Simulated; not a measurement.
# Au2Ta6, a composed functional: a self-consistent calculation at fixed positions

Program: an electronic-structure code (development build), plane waves with its own PAW datasets. The cell is a known structure type with other elements put in, at an estimated volume. It was generated, and needn't be a real material.

## Input

Lengths are in Å, energies in eV and positions fractional. Keys for the starting density, mixing and convergence are left out.

```yaml
crystal:
  lattice:
    - [5.273266, 0.0, 0.0]
    - [0.0, 5.273266, 0.0]
    - [0.0, 0.0, 5.273266]
  atoms:
    - { symbol: Au, position: [0.0, 0.0, 0.0] }
    - { symbol: Au, position: [0.5, 0.5, 0.5] }
    - { symbol: Ta, position: [0.25, 0.0, 0.5] }
    - { symbol: Ta, position: [0.5, 0.75, 0.0] }
    - { symbol: Ta, position: [0.75, 0.0, 0.5] }
    - { symbol: Ta, position: [0.5, 0.25, 0.0] }
    - { symbol: Ta, position: [0.0, 0.5, 0.75] }
    - { symbol: Ta, position: [0.0, 0.5, 0.25] }
kpoints:
  mp_grid: { grid: [4, 4, 4], shift: [0.5, 0.5, 0.5] }
magnetization:
  spin_polarized: false
scf:
  occupations: { method: fermi_dirac, width: 0.063 }
  lower_state_search: "off"
hamiltonian:
  pseudopotentials: { kind: paw }
  xc:
    exchange: { pbe: { weight: 1.0, kappa: 0.57, mu: 0.1449 } }
    correlation: pbesol
basis:
  ecutwfc: 420
```

## Result

- Free energy: -85080.8483 eV per cell, -10635.1060 eV per atom (its zero depends on the PAW datasets)
- Energy extrapolated to zero smearing: -85080.7695 eV per cell
- Valence electrons: 116
- k-points at the start of the run: 4
- Spin: not polarised

Electrons near each atom are the smooth valence density's integral over a sphere (radii in Å: Au 1.40, Ta 1.40). The spheres may overlap, only waves up to 11 Å⁻¹ are summed, and the values aren't ionic charges.

| Atom | Electrons |
|---|---|
| Au 1 | 18.07 |
| Au 2 | 18.07 |
| Ta 3 | 11.25 |
| Ta 4 | 11.25 |
| Ta 5 | 11.25 |
| Ta 6 | 11.25 |
| Ta 7 | 11.25 |
| Ta 8 | 11.25 |

Long-wave Fourier components of the smooth valence density, as its integral over the cell times exp(-iG·r), in electrons:

| h k l | d, Å | Re | Im |
|---|---|---|---|
| 0 1 1 | 3.729 | 11.0 | 0.00 |
| 0 1 -1 | 3.729 | 11.0 | 0.00 |
| 1 0 1 | 3.729 | 11.0 | 0.00 |
| 1 0 -1 | 3.729 | 11.0 | 0.00 |
| 1 1 0 | 3.729 | 11.0 | 0.00 |
| 1 -1 0 | 3.729 | 11.0 | 0.00 |
| 0 0 2 | 2.637 | 31.9 | 0.00 |
| 0 2 0 | 2.637 | 31.9 | 0.00 |
| 2 0 0 | 2.637 | 31.9 | 0.00 |
| 0 1 2 | 2.358 | 18.4 | 0.00 |
| 0 1 -2 | 2.358 | 18.4 | 0.00 |
| 0 2 1 | 2.358 | -18.4 | 0.00 |
| 0 2 -1 | 2.358 | -18.4 | 0.00 |
| 1 0 2 | 2.358 | -18.4 | 0.00 |

This state isn't known to be the ground state.
